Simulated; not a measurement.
# Ir7B8Ce4, a composed functional: a self-consistent calculation at fixed positions

Program: an electronic-structure code (development build), plane waves with its own PAW datasets. The cell is a crystal's, with a point defect. It was generated, and needn't be a real material.

## Input

Lengths are in Å, energies in eV and positions fractional. Keys for the starting density, mixing and convergence are left out.

```yaml
crystal:
  lattice:
    - [5.46218, 4.552404, 5.927116]
    - [-0.046188, -4.611174, 3.050189]
    - [5.366214, 0.108319, -2.96309]
  atoms:
    - { symbol: Ir, position: [0.375263, 0.128055, 0.627225] }
    - { symbol: Ir, position: [0.864393, 0.616113, 0.125509] }
    - { symbol: Ir, position: [0.000599, 0.745427, 0.512135] }
    - { symbol: Ir, position: [0.127373, 0.383871, 0.874309] }
    - { symbol: Ir, position: [0.62077, 0.892659, 0.380893] }
    - { symbol: Ir, position: [0.501402, 0.758388, 0.995693] }
    - { symbol: Ir, position: [0.997933, 0.255936, 0.498924] }
    - { symbol: B, position: [0.361986, 0.472387, 0.911166] }
    - { symbol: B, position: [0.851403, 0.954133, 0.404064] }
    - { symbol: B, position: [0.031489, 0.427365, 0.234089] }
    - { symbol: B, position: [0.519874, 0.918892, 0.743615] }
    - { symbol: B, position: [0.149793, 0.046427, 0.609695] }
    - { symbol: B, position: [0.657538, 0.53755, 0.090633] }
    - { symbol: B, position: [0.480149, 0.076495, 0.277635] }
    - { symbol: B, position: [0.975995, 0.582239, 0.784835] }
    - { symbol: Ce, position: [0.199797, 0.946895, 0.06631] }
    - { symbol: Ce, position: [0.680021, 0.420795, 0.55688] }
    - { symbol: Ce, position: [0.314269, 0.554709, 0.433215] }
    - { symbol: Ce, position: [0.809885, 0.053839, 0.936603] }
kpoints:
  mp_grid: { grid: [2, 4, 3], shift: [0.0, 0.5, 0.0] }
magnetization:
  spin_polarized: false
scf:
  occupations: { method: fermi_dirac }
  lower_state_search: "off"
hamiltonian:
  pseudopotentials: { kind: paw }
  xc: { exchange: rpbe, correlation: lda }
basis:
  ecutwfc: 420
```

## Result

- Free energy: -112172.1641 eV per cell, -5903.7981 eV per atom (its zero depends on the PAW datasets)
- Energy extrapolated to zero smearing: -112171.6991 eV per cell
- Valence electrons: 191
- k-points at the start of the run: 12
- Spin: not polarised

Electrons near each atom are the smooth valence density's integral over a sphere (radii in Å: Ir 1.40, B 1.15, Ce 1.40). The spheres may overlap, only waves up to 11 Å⁻¹ are summed, and the values aren't ionic charges.

| Atom | Electrons |
|---|---|
| Ir 1 | 16.47 |
| Ir 2 | 16.55 |
| Ir 3 | 16.53 |
| Ir 4 | 16.49 |
| Ir 5 | 16.54 |
| Ir 6 | 16.63 |
| Ir 7 | 16.52 |
| B 8 | 3.00 |
| B 9 | 3.16 |
| B 10 | 3.26 |
| B 11 | 3.07 |
| B 12 | 3.20 |
| B 13 | 3.01 |
| B 14 | 3.21 |
| B 15 | 3.35 |
| Ce 16 | 9.39 |
| Ce 17 | 9.42 |
| Ce 18 | 9.38 |
| Ce 19 | 9.39 |

Long-wave Fourier components of the smooth valence density, as its integral over the cell times exp(-iG·r), in electrons:

| h k l | d, Å | Re | Im |
|---|---|---|---|
| 1 0 0 | 9.039 | 13.1 | 0.25 |
| 0 0 1 | 5.743 | -14.4 | 1.43 |
| 1 0 1 | 5.377 | 13.3 | 1.07 |
| 0 1 0 | 5.293 | 0.07 | 11.8 |
| 0 1 -1 | 4.592 | -33.6 | 15.2 |
| 1 1 0 | 4.569 | -38.6 | -11.9 |
| 1 -1 0 | 4.567 | -3.82 | 13.0 |
| 2 0 0 | 4.519 | 22.5 | 0.24 |
| 1 0 -1 | 4.448 | -24.7 | -0.75 |
| 1 -1 1 | 4.398 | 1.63 | 13.7 |
| 2 0 1 | 3.974 | -14.8 | 3.63 |
| 1 1 -1 | 3.846 | 0.86 | -14.4 |
| 2 -1 1 | 3.525 | -12.7 | -11.3 |
| 0 1 1 | 3.438 | 11.4 | 13.0 |

This state isn't known to be the ground state.
